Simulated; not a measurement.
# SeO2Nd2, CAM-B3LYP: a self-consistent calculation at fixed positions

Program: an electronic-structure code (development build), plane waves with its own PAW datasets. The cell is a known structure type with other elements put in, at an estimated volume. It was generated, and needn't be a real material.

## Input

Lengths are in Å, energies in eV and positions fractional. Keys for the starting density, mixing and convergence are left out.

```yaml
crystal:
  lattice:
    - [3.897136, 0.0, 0.0]
    - [-1.948568, 3.375022, 0.0]
    - [0.0, 0.0, 6.896713]
  atoms:
    - { symbol: Se, position: [0.0, 0.0, 0.0], spin: 0.0 }
    - { symbol: O, position: [0.3333, 0.6667, 0.62], spin: 0.0 }
    - { symbol: O, position: [0.6667, 0.3333, 0.38], spin: 0.0 }
    - { symbol: Nd, position: [0.3333, 0.6667, 0.29], spin: 3.0 }
    - { symbol: Nd, position: [0.6667, 0.3333, 0.71], spin: 3.0 }
kpoints:
  mp_grid: { grid: [3, 3, 2], shift: [0, 0, 0] }
magnetization:
  spin_polarized: true
scf:
  occupations: { method: cold, width: 0.0605 }
hamiltonian:
  pseudopotentials: { kind: paw }
  xc: cam_b3lyp
basis:
  ecutwfc: 420
```

## Result

The hybrid ran on the mesh above. Its free energy and density were then corrected to a 5×5×3 mesh, by adding the change that a BLYP run showed between the two meshes.

- Free energy: -21341.6861 eV per cell, -4268.3372 eV per atom (its zero depends on the PAW datasets)
- Valence electrons: 56
- Spin: collinear
- Total spin moment of the cell: about 6.0 μB

Electrons near each atom are the smooth valence density's integral over a sphere (radii in Å: Se 1.40, O 0.95, Nd 1.40). The spheres may overlap, only waves up to 11 Å⁻¹ are summed, and the values aren't ionic charges. The spin moments are the program's own, from other spheres that don't overlap.

| Atom | Electrons | Spin moment, μB |
|---|---|---|
| Se 1 | 15.31 | -0.02 |
| O 2 | 5.79 | -0.01 |
| O 3 | 5.79 | -0.01 |
| Nd 4 | 11.54 | 2.87 |
| Nd 5 | 11.54 | 2.87 |

Long-wave Fourier components of the smooth valence density, as its integral over the cell times exp(-iG·r), in electrons:

| h k l | d, Å | Re | Im |
|---|---|---|---|
| 0 0 1 | 6.897 | 0.65 | 0.00 |
| 0 0 2 | 3.448 | -0.75 | 0.00 |
| 0 1 0 | 3.375 | -0.67 | 0.00 |
| 1 0 0 | 3.375 | -0.67 | 0.00 |
| 1 -1 0 | 3.375 | -0.68 | 0.00 |
| 0 1 1 | 3.031 | 21.8 | 0.00 |
| 0 1 -1 | 3.031 | 10.6 | 0.00 |
| 1 0 1 | 3.031 | 10.6 | 0.00 |
| 1 0 -1 | 3.031 | 21.8 | 0.00 |
| 1 -1 1 | 3.031 | 21.8 | 0.00 |
| 1 -1 -1 | 3.031 | 10.6 | 0.00 |
| 0 1 2 | 2.412 | 15.9 | 0.00 |
| 0 1 -2 | 2.412 | 10.5 | 0.00 |
| 1 0 2 | 2.412 | 10.5 | 0.00 |

This state isn't known to be the ground state. A hybrid can settle in a wrong state on a partly filled d or f shell, so these values are doubtful.
